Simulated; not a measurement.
# Hg2Nd2Cl2Se6, r2SCAN: a self-consistent calculation at fixed positions

Program: an electronic-structure code (development build), plane waves with its own PAW datasets. The cell is a known structure type with other elements put in, at an estimated volume. It was generated, and needn't be a real material.

## Input

Lengths are in Å, energies in eV and positions fractional. Keys for the starting density, mixing and convergence are left out.

```yaml
crystal:
  lattice:
    - [4.153099, 0.0, 0.0]
    - [2.076549, -7.583428, 0.0]
    - [0.0, 0.0, -10.764968]
  atoms:
    - { symbol: Hg, position: [0.45548, 0.08904, 0.75] }
    - { symbol: Hg, position: [0.54452, 0.91096, 0.25] }
    - { symbol: Nd, position: [0.0, 0.0, 0.0] }
    - { symbol: Nd, position: [0.0, 0.0, 0.5] }
    - { symbol: Cl, position: [0.7432, 0.5136, 0.75] }
    - { symbol: Cl, position: [0.2568, 0.4864, 0.25] }
    - { symbol: Se, position: [0.37569, 0.24862, 0.95219] }
    - { symbol: Se, position: [0.62431, 0.75138, 0.45219] }
    - { symbol: Se, position: [0.62431, 0.75138, 0.04781] }
    - { symbol: Se, position: [0.37569, 0.24862, 0.54781] }
    - { symbol: Se, position: [0.06176, 0.87648, 0.75] }
    - { symbol: Se, position: [0.93824, 0.12352, 0.25] }
kpoints:
  mp_grid: { grid: [5, 3, 2], shift: [0.0, 0.0, 0.5] }
magnetization:
  spin_polarized: false
scf:
  occupations: { method: gaussian, width: 0.0276 }
  lower_state_search: standard
hamiltonian:
  pseudopotentials: { kind: paw }
  xc: r2scan
basis:
  ecutwfc: 500
```

## Result

- Free energy: -77385.6136 eV per cell, -6448.8011 eV per atom (its zero depends on the PAW datasets)
- Energy extrapolated to zero smearing: -77385.6025 eV per cell
- Valence electrons: 178
- k-points at the start of the run: 8
- Spin: not polarised

Electrons near each atom are the smooth valence density's integral over a sphere (radii in Å: Hg 1.40, Nd 1.40, Cl 1.28, Se 1.40). The spheres may overlap, only waves up to 11 Å⁻¹ are summed, and the values aren't ionic charges.

| Atom | Electrons |
|---|---|
| Hg 1 | 18.78 |
| Hg 2 | 18.78 |
| Nd 3 | 11.53 |
| Nd 4 | 11.53 |
| Cl 5 | 6.05 |
| Cl 6 | 6.05 |
| Se 7 | 15.00 |
| Se 8 | 15.00 |
| Se 9 | 15.00 |
| Se 10 | 15.00 |
| Se 11 | 15.05 |
| Se 12 | 15.05 |

Long-wave Fourier components of the smooth valence density, as its integral over the cell times exp(-iG·r), in electrons:

| h k l | d, Å | Re | Im |
|---|---|---|---|
| 0 1 0 | 7.583 | 64.0 | 0.00 |
| 0 1 1 | 6.200 | 14.5 | 0.00 |
| 0 1 -1 | 6.200 | -14.5 | 0.00 |
| 0 0 2 | 5.383 | -6.24 | 0.00 |
| 0 1 2 | 4.389 | -15.9 | 0.00 |
| 0 1 -2 | 4.389 | -15.9 | 0.00 |
| 1 0 0 | 4.006 | -24.6 | 0.00 |
| 1 1 0 | 4.006 | -24.6 | 0.00 |
| 0 2 0 | 3.792 | -10.1 | 0.00 |
| 1 0 1 | 3.754 | 18.4 | 0.00 |
| 1 0 -1 | 3.754 | -18.4 | 0.00 |
| 1 1 1 | 3.754 | -18.4 | 0.00 |
| 1 1 -1 | 3.754 | 18.4 | 0.00 |
| 0 2 1 | 3.576 | 3.19 | 0.00 |

This state isn't known to be the ground state.
